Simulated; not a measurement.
# SiF4H4NiNa2, PBE: a self-consistent calculation at fixed positions

Program: an electronic-structure code (development build), plane waves with its own PAW datasets. The cell is a stack of two films. It was generated, and needn't be a real material.

## Input

Lengths are in Å, energies in eV and positions fractional. Keys for the starting density, mixing and convergence are left out.

```yaml
crystal:
  lattice:
    - [4.885255, -0.013274, -0.027045]
    - [-1.919792, -4.517078, -0.047365]
    - [-0.050332, 0.117944, 9.112263]
  atoms:
    - { symbol: Si, position: [0.174638, 0.770838, 0.344937] }
    - { symbol: F, position: [0.888255, 0.474796, 0.083132] }
    - { symbol: F, position: [0.863212, 0.745026, 0.356277] }
    - { symbol: F, position: [0.171218, 0.379615, 0.346247] }
    - { symbol: F, position: [0.375446, 0.963068, 0.203436] }
    - { symbol: H, position: [0.360008, 0.856509, 0.797362] }
    - { symbol: H, position: [0.506808, 0.672083, 0.595316] }
    - { symbol: H, position: [0.103134, 0.28783, 0.606481] }
    - { symbol: H, position: [0.912978, 0.420058, 0.794925] }
    - { symbol: Ni, position: [0.236354, 0.566366, 0.709793] }
    - { symbol: Na, position: [0.876078, 0.896411, 0.824135] }
    - { symbol: Na, position: [0.590888, 0.22924, 0.592252] }
kpoints:
  mp_grid: { grid: [4, 4, 2], shift: [0.5, 0.0, 0.0] }
magnetization:
  spin_polarized: false
scf:
  occupations: { method: fermi_dirac }
  lower_state_search: "off"
hamiltonian:
  pseudopotentials: { kind: paw }
  xc: pbe
basis:
  ecutwfc: 420
```

## Result

- Free energy: -12744.0575 eV per cell, -1062.0048 eV per atom (its zero depends on the PAW datasets)
- Energy extrapolated to zero smearing: -12743.9441 eV per cell
- Valence electrons: 72
- k-points at the start of the run: 16
- Spin: not polarised

Electrons near each atom are the smooth valence density's integral over a sphere (radii in Å: Si 1.40, F 0.96, H 0.66, Ni 1.38, Na 1.40). The spheres may overlap, only waves up to 11 Å⁻¹ are summed, and the values aren't ionic charges.

| Atom | Electrons |
|---|---|
| Si 1 | 5.71 |
| F 2 | 6.51 |
| F 3 | 6.84 |
| F 4 | 6.63 |
| F 5 | 6.67 |
| H 6 | 0.69 |
| H 7 | 0.63 |
| H 8 | 0.66 |
| H 9 | 0.62 |
| Ni 10 | 17.90 |
| Na 11 | 8.17 |
| Na 12 | 8.23 |

Long-wave Fourier components of the smooth valence density, as its integral over the cell times exp(-iG·r), in electrons:

| h k l | d, Å | Re | Im |
|---|---|---|---|
| 0 0 1 | 9.110 | -10.5 | 8.29 |
| 0 0 2 | 4.555 | -22.6 | -4.66 |
| 0 1 0 | 4.521 | -13.0 | 7.88 |
| 1 0 0 | 4.500 | 8.77 | -9.82 |
| 0 1 -1 | 4.092 | 7.34 | 11.1 |
| 1 -1 0 | 4.080 | -11.7 | 4.68 |
| 1 0 -1 | 4.068 | 1.46 | 8.11 |
| 0 1 1 | 4.009 | 1.88 | -3.28 |
| 1 0 1 | 4.003 | 9.99 | 4.80 |
| 1 -1 1 | 3.731 | -16.0 | -4.11 |
| 1 -1 -1 | 3.717 | 13.6 | -2.80 |
| 0 1 -2 | 3.251 | 12.3 | -20.3 |
| 1 0 -2 | 3.234 | 2.15 | 3.18 |
| 1 0 2 | 3.170 | -8.10 | 30.5 |

This state isn't known to be the ground state.
